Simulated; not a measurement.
# RbCa2Mn3O10, r2SCAN: a self-consistent calculation at fixed positions

Program: an electronic-structure code (development build), plane waves with its own PAW datasets. The cell is a known structure type with other elements put in, then strained and with its atoms displaced. It was generated, and needn't be a real material.

## Input

Lengths are in Å, energies in eV and positions fractional. Keys for the starting density, mixing and convergence are left out.

```yaml
crystal:
  lattice:
    - [3.93218, 0.010318, -0.035771]
    - [0.010318, 3.874793, 0.055376]
    - [-0.138228, 0.213988, 15.042249]
  atoms:
    - { symbol: Rb, position: [0.484481, 0.483111, 0.493293] }
    - { symbol: Ca, position: [0.501516, 0.500824, 0.143524] }
    - { symbol: Ca, position: [0.488768, 0.51817, 0.851153] }
    - { symbol: Mn, position: [0.976369, 0.998773, 0.997187] }
    - { symbol: Mn, position: [0.957402, 0.967429, 0.289586] }
    - { symbol: Mn, position: [0.01038, 0.014138, 0.721769] }
    - { symbol: O, position: [0.026429, 0.512402, 0.999295] }
    - { symbol: O, position: [0.467258, 0.987972, 0.00347] }
    - { symbol: O, position: [0.016904, 0.010913, 0.126681] }
    - { symbol: O, position: [0.984776, 0.994944, 0.882974] }
    - { symbol: O, position: [0.999472, 0.533648, 0.263118] }
    - { symbol: O, position: [0.446836, 0.02677, 0.259167] }
    - { symbol: O, position: [0.950646, 0.50294, 0.754389] }
    - { symbol: O, position: [0.523495, 0.022944, 0.744444] }
    - { symbol: O, position: [0.016426, 0.047386, 0.401675] }
    - { symbol: O, position: [0.043747, 0.039184, 0.600695] }
kpoints:
  mp_grid: { grid: [5, 5, 2], shift: [0.5, 0.0, 0.0] }
magnetization:
  spin_polarized: false
scf:
  occupations: { method: fermi_dirac, width: 0.0213 }
  lower_state_search: "off"
hamiltonian:
  pseudopotentials: { kind: paw }
  xc: r2scan
basis:
  ecutwfc: 500
```

## Result

- Free energy: -24317.9796 eV per cell, -1519.8737 eV per atom (its zero depends on the PAW datasets)
- Energy extrapolated to zero smearing: -24317.9606 eV per cell
- Valence electrons: 134
- k-points at the start of the run: 26
- Spin: not polarised

Electrons near each atom are the smooth valence density's integral over a sphere (radii in Å: Rb 1.40, Ca 1.40, Mn 1.40, O 0.95). The spheres may overlap, only waves up to 11 Å⁻¹ are summed, and the values aren't ionic charges.

| Atom | Electrons |
|---|---|
| Rb 1 | 7.44 |
| Ca 2 | 8.27 |
| Ca 3 | 8.36 |
| Mn 4 | 15.79 |
| Mn 5 | 15.48 |
| Mn 6 | 14.95 |
| O 7 | 5.61 |
| O 8 | 5.61 |
| O 9 | 5.56 |
| O 10 | 5.66 |
| O 11 | 5.61 |
| O 12 | 5.56 |
| O 13 | 5.60 |
| O 14 | 5.59 |
| O 15 | 5.55 |
| O 16 | 5.47 |

Long-wave Fourier components of the smooth valence density, as its integral over the cell times exp(-iG·r), in electrons:

| h k l | d, Å | Re | Im |
|---|---|---|---|
| 0 0 1 | 15.036 | 21.5 | 0.05 |
| 0 0 2 | 7.518 | -15.6 | 3.94 |
| 0 0 3 | 5.012 | 16.5 | -2.44 |
| 1 0 0 | 3.932 | 35.5 | -0.14 |
| 0 1 0 | 3.874 | 35.5 | -0.91 |
| 1 0 -1 | 3.821 | 3.49 | 0.81 |
| 1 0 1 | 3.787 | 3.19 | 1.41 |
| 0 1 1 | 3.777 | 6.21 | 3.78 |
| 0 0 4 | 3.759 | 31.8 | -2.74 |
| 0 1 -1 | 3.725 | 0.16 | 3.30 |
| 1 0 -2 | 3.511 | -4.07 | -6.04 |
| 0 1 2 | 3.484 | -9.44 | -1.18 |
| 1 0 2 | 3.458 | -9.69 | -1.04 |
| 0 1 -2 | 3.404 | -4.50 | -1.50 |

This state isn't known to be the ground state.
